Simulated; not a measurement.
# Y2Se6AgBa2, r2SCAN: a self-consistent calculation at fixed positions

Program: an electronic-structure code (development build), plane waves with its own PAW datasets. The cell is a crystal's, with a point defect. It was generated, and needn't be a real material.

## Input

Lengths are in Å, energies in eV and positions fractional. Keys for the starting density, mixing and convergence are left out.

```yaml
crystal:
  lattice:
    - [4.332788, 0.002939, -0.10378]
    - [2.161531, -6.771314, -0.142851]
    - [0.260394, -0.137912, -10.638142]
  atoms:
    - { symbol: "Y", position: [0.005266, 0.999115, 0.001566] }
    - { symbol: "Y", position: [0.993525, 0.005233, 0.498072] }
    - { symbol: Se, position: [0.645722, 0.73681, 0.955575] }
    - { symbol: Se, position: [0.386821, 0.269915, 0.44629] }
    - { symbol: Se, position: [0.348569, 0.279137, 0.056775] }
    - { symbol: Se, position: [0.636616, 0.733475, 0.541713] }
    - { symbol: Ag, position: [0.455956, 0.067308, 0.250928] }
    - { symbol: Se, position: [0.078874, 0.83325, 0.24416] }
    - { symbol: Se, position: [0.908273, 0.160733, 0.747698] }
    - { symbol: Ba, position: [0.25543, 0.490031, 0.752961] }
    - { symbol: Ba, position: [0.74017, 0.490341, 0.254452] }
kpoints:
  mp_grid: { grid: [4, 3, 2], shift: [0.0, 0.5, 0.0] }
magnetization:
  spin_polarized: false
scf:
  occupations: { method: fermi_dirac }
  lower_state_search: "off"
hamiltonian:
  pseudopotentials: { kind: paw }
  xc: r2scan
total_charge: -2
basis:
  ecutwfc: 500
```

## Result

- Free energy: -60122.5533 eV per cell, -5465.6867 eV per atom (its zero depends on the PAW datasets)
- Energy extrapolated to zero smearing: -60122.5082 eV per cell
- Valence electrons: 159
- k-points at the start of the run: 14
- Spin: not polarised

Electrons near each atom are the smooth valence density's integral over a sphere (radii in Å: Y 1.40, Se 1.40, Ag 1.40, Ba 1.40). The spheres may overlap, only waves up to 11 Å⁻¹ are summed, and the values aren't ionic charges.

| Atom | Electrons |
|---|---|
| Y 1 | 8.86 |
| Y 2 | 8.87 |
| Se 3 | 15.17 |
| Se 4 | 15.27 |
| Se 5 | 15.24 |
| Se 6 | 15.17 |
| Ag 7 | 18.30 |
| Se 8 | 15.29 |
| Se 9 | 15.21 |
| Ba 10 | 7.39 |
| Ba 11 | 7.43 |

Long-wave Fourier components of the smooth valence density, as its integral over the cell times exp(-iG·r), in electrons:

| h k l | d, Å | Re | Im |
|---|---|---|---|
| 0 0 1 | 10.626 | -0.02 | -20.7 |
| 0 1 0 | 6.771 | 26.6 | -7.76 |
| 0 1 1 | 5.780 | 0.05 | -13.0 |
| 0 1 -1 | 5.643 | -0.71 | 15.2 |
| 0 0 2 | 5.313 | 4.30 | -0.59 |
| 0 1 2 | 4.235 | -7.46 | 8.80 |
| 0 1 -2 | 4.127 | -7.56 | 9.39 |
| 1 0 0 | 4.126 | -12.6 | -1.92 |
| 1 1 0 | 4.121 | -12.4 | 5.24 |
| 1 1 1 | 3.914 | 13.6 | 14.5 |
| 1 0 1 | 3.897 | -15.5 | 12.6 |
| 1 0 -1 | 3.798 | 21.6 | -17.4 |
| 1 1 -1 | 3.774 | -17.6 | -15.1 |
| 0 0 3 | 3.542 | -1.48 | 10.1 |

This state isn't known to be the ground state.
